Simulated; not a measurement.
# La3H6Sn2Au2Mg2, a composed functional: a self-consistent calculation at fixed positions

Program: an electronic-structure code (development build), plane waves with its own PAW datasets. The cell is a stack of two films. It was generated, and needn't be a real material.

## Input

Lengths are in Å, energies in eV and positions fractional. Keys for the starting density, mixing and convergence are left out.

```yaml
crystal:
  lattice:
    - [4.104087, -0.003776, -0.003231]
    - [-2.048774, -3.548606, 0.00153]
    - [-0.013443, 0.00041, 17.055408]
  atoms:
    - { symbol: La, position: [0.561024, 0.714655, 0.075918] }
    - { symbol: La, position: [0.251669, 0.080016, 0.221732] }
    - { symbol: La, position: [0.953674, 0.387298, 0.380897] }
    - { symbol: H, position: [0.259373, 0.054959, 0.115083] }
    - { symbol: H, position: [0.963427, 0.390501, 0.261202] }
    - { symbol: H, position: [0.611209, 0.708111, 0.404852] }
    - { symbol: H, position: [0.927316, 0.364665, 0.04582] }
    - { symbol: H, position: [0.619177, 0.745448, 0.19074] }
    - { symbol: H, position: [0.264924, 0.088767, 0.33885] }
    - { symbol: Sn, position: [0.487181, 0.245871, 0.547792] }
    - { symbol: Sn, position: [0.810179, 0.949449, 0.795329] }
    - { symbol: Au, position: [0.793175, 0.901845, 0.609941] }
    - { symbol: Au, position: [0.159874, 0.598153, 0.861956] }
    - { symbol: Mg, position: [0.071663, 0.549469, 0.676649] }
    - { symbol: Mg, position: [0.443863, 0.257521, 0.917495] }
kpoints:
  mp_grid: { grid: [5, 5, 1], shift: [0.0, 0.0, 0.5] }
magnetization:
  spin_polarized: false
scf:
  occupations: { method: fermi_dirac }
  lower_state_search: "off"
hamiltonian:
  pseudopotentials: { kind: paw }
  xc: { exchange: { pbe: 0.37, rpbe: 0.63 }, correlation: lyp }
basis:
  ecutwfc: 420
```

## Result

- Free energy: -61040.6938 eV per cell, -4069.3796 eV per atom (its zero depends on the PAW datasets)
- Energy extrapolated to zero smearing: -61040.5951 eV per cell
- Valence electrons: 125
- k-points at the start of the run: 13
- Spin: not polarised

Electrons near each atom are the smooth valence density's integral over a sphere (radii in Å: La 1.40, H 0.66, Sn 1.40, Au 1.40, Mg 1.40). The spheres may overlap, only waves up to 11 Å⁻¹ are summed, and the values aren't ionic charges.

| Atom | Electrons |
|---|---|
| La 1 | 8.34 |
| La 2 | 8.49 |
| La 3 | 8.26 |
| H 4 | 0.80 |
| H 5 | 0.75 |
| H 6 | 0.68 |
| H 7 | 0.67 |
| H 8 | 0.77 |
| H 9 | 0.76 |
| Sn 10 | 12.48 |
| Sn 11 | 12.48 |
| Au 12 | 18.21 |
| Au 13 | 18.23 |
| Mg 14 | 9.14 |
| Mg 15 | 9.26 |

Long-wave Fourier components of the smooth valence density, as its integral over the cell times exp(-iG·r), in electrons:

| h k l | d, Å | Re | Im |
|---|---|---|---|
| 0 0 1 | 17.055 | -3.23 | 30.3 |
| 0 0 2 | 8.528 | -4.19 | -1.47 |
| 0 0 3 | 5.685 | -11.0 | 23.1 |
| 0 0 4 | 4.264 | -30.3 | -15.8 |
| 1 0 0 | 3.556 | 4.86 | 1.78 |
| 0 1 0 | 3.550 | 1.01 | 2.65 |
| 1 -1 0 | 3.550 | 0.96 | 7.38 |
| 1 0 -1 | 3.482 | 2.34 | -24.8 |
| 1 0 1 | 3.480 | -10.8 | -5.41 |
| 1 -1 -1 | 3.477 | 8.04 | 5.59 |
| 0 1 -1 | 3.476 | 3.77 | 7.39 |
| 0 1 1 | 3.476 | -19.1 | 5.47 |
| 1 -1 1 | 3.475 | -15.2 | -0.86 |
| 0 0 5 | 3.411 | 8.52 | -10.8 |

This state isn't known to be the ground state.
